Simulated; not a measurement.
# NaZnHf2F11, BLYP: a self-consistent calculation at fixed positions

Program: an electronic-structure code (development build), plane waves with its own PAW datasets. The cell is a known structure type with other elements put in, at an estimated volume. It was generated, and needn't be a real material.

## Input

Lengths are in Å, energies in eV and positions fractional. Keys for the starting density, mixing and convergence are left out.

```yaml
crystal:
  lattice:
    - [4.55423, 3.378456, 0.0]
    - [4.55423, -3.378456, 0.0]
    - [3.437952, 0.0, -6.992996]
  atoms:
    - { symbol: Na, position: [0.0, 0.0, 0.0] }
    - { symbol: Zn, position: [0.0, 0.0, 0.5] }
    - { symbol: Hf, position: [0.50534, 0.50534, 0.76385] }
    - { symbol: Hf, position: [0.49466, 0.49466, 0.23615] }
    - { symbol: F, position: [0.5, 0.5, 0.5] }
    - { symbol: F, position: [0.3293, 0.6707, 0.0] }
    - { symbol: F, position: [0.6707, 0.3293, 0.0] }
    - { symbol: F, position: [0.2472, 0.2472, 0.3502] }
    - { symbol: F, position: [0.7528, 0.7528, 0.6498] }
    - { symbol: F, position: [0.267, 0.267, 0.8911] }
    - { symbol: F, position: [0.733, 0.733, 0.1089] }
    - { symbol: F, position: [0.222, 0.8098, 0.6862] }
    - { symbol: F, position: [0.1902, 0.778, 0.3138] }
    - { symbol: F, position: [0.778, 0.1902, 0.3138] }
    - { symbol: F, position: [0.8098, 0.222, 0.6862] }
kpoints:
  mp_grid: { grid: [4, 4, 3], shift: [0.0, 0.0, 0.5] }
magnetization:
  spin_polarized: false
scf:
  occupations: { method: gaussian, width: 0.011 }
  lower_state_search: "off"
hamiltonian:
  pseudopotentials: { kind: paw }
  xc: blyp
basis:
  ecutwfc: 420
```

## Result

- Free energy: -45248.4639 eV per cell, -3016.5643 eV per atom (its zero depends on the PAW datasets)
- Energy extrapolated to zero smearing: -45248.4639 eV per cell
- Valence electrons: 150
- k-points at the start of the run: 17
- Spin: not polarised

Electrons near each atom are the smooth valence density's integral over a sphere (radii in Å: Na 1.40, Zn 1.40, Hf 1.40, F 0.96). The spheres may overlap, only waves up to 11 Å⁻¹ are summed, and the values aren't ionic charges.

| Atom | Electrons |
|---|---|
| Na 1 | 8.41 |
| Zn 2 | 11.39 |
| Hf 3 | 24.29 |
| Hf 4 | 24.29 |
| F 5 | 6.79 |
| F 6 | 6.77 |
| F 7 | 6.77 |
| F 8 | 6.75 |
| F 9 | 6.75 |
| F 10 | 6.75 |
| F 11 | 6.75 |
| F 12 | 6.75 |
| F 13 | 6.75 |
| F 14 | 6.75 |
| F 15 | 6.75 |

Long-wave Fourier components of the smooth valence density, as its integral over the cell times exp(-iG·r), in electrons:

| h k l | d, Å | Re | Im |
|---|---|---|---|
| 0 0 1 | 6.993 | 0.21 | 0.00 |
| 0 1 0 | 5.208 | -32.5 | 0.00 |
| 1 0 0 | 5.208 | -32.5 | 0.00 |
| 0 1 1 | 4.886 | -12.8 | 0.00 |
| 1 0 1 | 4.886 | -12.8 | 0.00 |
| 1 1 1 | 4.497 | 1.21 | 0.00 |
| 1 1 0 | 4.087 | 75.3 | 0.00 |
| 0 1 -1 | 3.707 | -5.90 | 0.00 |
| 1 0 -1 | 3.707 | -5.90 | 0.00 |
| 1 1 2 | 3.537 | -23.3 | 0.00 |
| 0 0 2 | 3.497 | -21.0 | 0.00 |
| 1 -1 0 | 3.378 | 55.5 | 0.00 |
| 0 1 2 | 3.375 | 57.8 | 0.00 |
| 1 0 2 | 3.375 | 57.8 | 0.00 |

This state isn't known to be the ground state.
